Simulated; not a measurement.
# Cl6K2Mg, r2SCAN: a self-consistent calculation at fixed positions

Program: an electronic-structure code (development build), plane waves with its own PAW datasets. The cell is a known structure type with other elements put in, at an estimated volume. It was generated, and needn't be a real material.

## Input

Lengths are in Å, energies in eV and positions fractional. Keys for the starting density, mixing and convergence are left out.

```yaml
crystal:
  lattice:
    - [0.0, 4.929449, 4.929449]
    - [4.929449, 0.0, 4.929449]
    - [4.929449, 4.929449, 0.0]
  atoms:
    - { symbol: Cl, position: [0.76, 0.24, 0.24] }
    - { symbol: Cl, position: [0.24, 0.76, 0.24] }
    - { symbol: Cl, position: [0.24, 0.76, 0.76] }
    - { symbol: Cl, position: [0.76, 0.24, 0.76] }
    - { symbol: Cl, position: [0.24, 0.24, 0.76] }
    - { symbol: Cl, position: [0.76, 0.76, 0.24] }
    - { symbol: K, position: [0.25, 0.25, 0.25] }
    - { symbol: K, position: [0.75, 0.75, 0.75] }
    - { symbol: Mg, position: [0.0, 0.0, 0.0] }
kpoints:
  mp_grid: { grid: [3, 3, 3], shift: [0.0, 0.0, 0.0] }
magnetization:
  spin_polarized: false
scf:
  occupations: { method: fermi_dirac }
  lower_state_search: "off"
hamiltonian:
  pseudopotentials: { kind: paw }
  xc: r2scan
basis:
  ecutwfc: 500
```

## Result

- Free energy: -11526.2328 eV per cell, -1280.6925 eV per atom (its zero depends on the PAW datasets)
- Energy extrapolated to zero smearing: -11526.0449 eV per cell
- Valence electrons: 70
- k-points at the start of the run: 4
- Spin: not polarised

Electrons near each atom are the smooth valence density's integral over a sphere (radii in Å: Cl 1.28, K 1.40, Mg 1.40). The spheres may overlap, only waves up to 11 Å⁻¹ are summed, and the values aren't ionic charges.

| Atom | Electrons |
|---|---|
| Cl 1 | 6.15 |
| Cl 2 | 6.15 |
| Cl 3 | 6.15 |
| Cl 4 | 6.15 |
| Cl 5 | 6.15 |
| Cl 6 | 6.15 |
| K 7 | 7.79 |
| K 8 | 7.79 |
| Mg 9 | 9.45 |

Long-wave Fourier components of the smooth valence density, as its integral over the cell times exp(-iG·r), in electrons:

| h k l | d, Å | Re | Im |
|---|---|---|---|
| 0 0 1 | 5.692 | 10.9 | 0.00 |
| 0 1 0 | 5.692 | 10.9 | 0.00 |
| 1 0 0 | 5.692 | 10.9 | 0.00 |
| 1 1 1 | 5.692 | 10.9 | 0.00 |
| 0 1 1 | 4.929 | 5.76 | 0.00 |
| 1 0 1 | 4.929 | 5.76 | 0.00 |
| 1 1 0 | 4.929 | 5.76 | 0.00 |
| 0 1 -1 | 3.486 | 10.6 | 0.00 |
| 1 0 -1 | 3.486 | 10.6 | 0.00 |
| 1 1 2 | 3.486 | 10.6 | 0.00 |
| 1 -1 0 | 3.486 | 10.6 | 0.00 |
| 1 2 1 | 3.486 | 10.6 | 0.00 |
| 2 1 1 | 3.486 | 10.6 | 0.00 |
| 0 1 2 | 2.973 | 6.60 | 0.00 |

This state isn't known to be the ground state.
